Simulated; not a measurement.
# Cs4As6, PBE with spin-orbit coupling: a self-consistent calculation at fixed positions

Program: an electronic-structure code (development build), plane waves with its own PAW datasets. The cell is a known structure type with other elements put in, then strained and with its atoms displaced. It was generated, and needn't be a real material.

## Input

Lengths are in Å, energies in eV and positions fractional. Keys for the starting density, mixing and convergence are left out.

```yaml
crystal:
  lattice:
    - [-5.1634, 0.008978, 4.828845]
    - [5.164888, -0.003954, 4.830437]
    - [-0.009067, 7.82771, 4.833719]
  atoms:
    - { symbol: Cs, position: [0.720148, 0.264731, 0.992855] }
    - { symbol: Cs, position: [0.302115, 0.72688, 0.029144] }
    - { symbol: Cs, position: [0.759091, 0.253887, 0.494415] }
    - { symbol: Cs, position: [0.246871, 0.751196, 0.494519] }
    - { symbol: As, position: [0.122807, 0.143306, 0.148635] }
    - { symbol: As, position: [0.263882, 0.279111, 0.846694] }
    - { symbol: As, position: [0.887647, 0.828548, 0.86831] }
    - { symbol: As, position: [0.727284, 0.742315, 0.153244] }
    - { symbol: As, position: [0.875452, 0.888063, 0.296691] }
    - { symbol: As, position: [0.138182, 0.147244, 0.737073] }
kpoints:
  mp_grid: { grid: [3, 3, 3], shift: [0.5, 0.0, 0.0] }
magnetization:
  noncollinear: true
  spin_orbit: true
scf:
  occupations: { method: cold, width: 0.0354 }
hamiltonian:
  pseudopotentials: { kind: paw_fr }
  xc: pbe
basis:
  ecutwfc: 420
```

## Result

- Free energy: -51839.4625 eV per cell, -5183.9462 eV per atom (its zero depends on the PAW datasets)
- Energy extrapolated to zero smearing: -51839.4625 eV per cell
- Valence electrons: 126
- k-points at the start of the run: 14
- Spin: spinor wavefunctions, with every site's spin moment under 0.01 μB

Electrons near each atom are the smooth valence density's integral over a sphere (radii in Å: Cs 1.40, As 1.40). The spheres may overlap, only waves up to 11 Å⁻¹ are summed, and the values aren't ionic charges.

| Atom | Electrons |
|---|---|
| Cs 1 | 6.71 |
| Cs 2 | 6.70 |
| Cs 3 | 6.68 |
| Cs 4 | 6.69 |
| As 5 | 14.48 |
| As 6 | 14.64 |
| As 7 | 14.19 |
| As 8 | 14.22 |
| As 9 | 14.45 |
| As 10 | 14.65 |

Long-wave Fourier components of the smooth valence density, as its integral over the cell times exp(-iG·r), in electrons:

| h k l | d, Å | Re | Im |
|---|---|---|---|
| 0 0 1 | 7.825 | 28.7 | -1.97 |
| 1 0 1 | 6.437 | 29.8 | -1.00 |
| 0 1 0 | 6.435 | 28.7 | -0.57 |
| 0 1 1 | 6.430 | 28.0 | -5.07 |
| 1 0 0 | 6.425 | 32.5 | -1.26 |
| 1 -1 0 | 5.164 | 53.5 | 2.28 |
| 1 1 1 | 4.830 | -17.0 | -6.95 |
| 1 -1 1 | 4.315 | 29.9 | -0.11 |
| 1 -1 -1 | 4.305 | 19.5 | -0.30 |
| 1 0 2 | 4.199 | -21.0 | 9.80 |
| 0 1 -1 | 4.197 | -20.1 | 4.68 |
| 0 1 2 | 4.193 | -18.7 | 5.60 |
| 1 0 -1 | 4.189 | -19.7 | -1.41 |
| 1 1 2 | 4.112 | -7.97 | 2.44 |

This state isn't known to be the ground state.
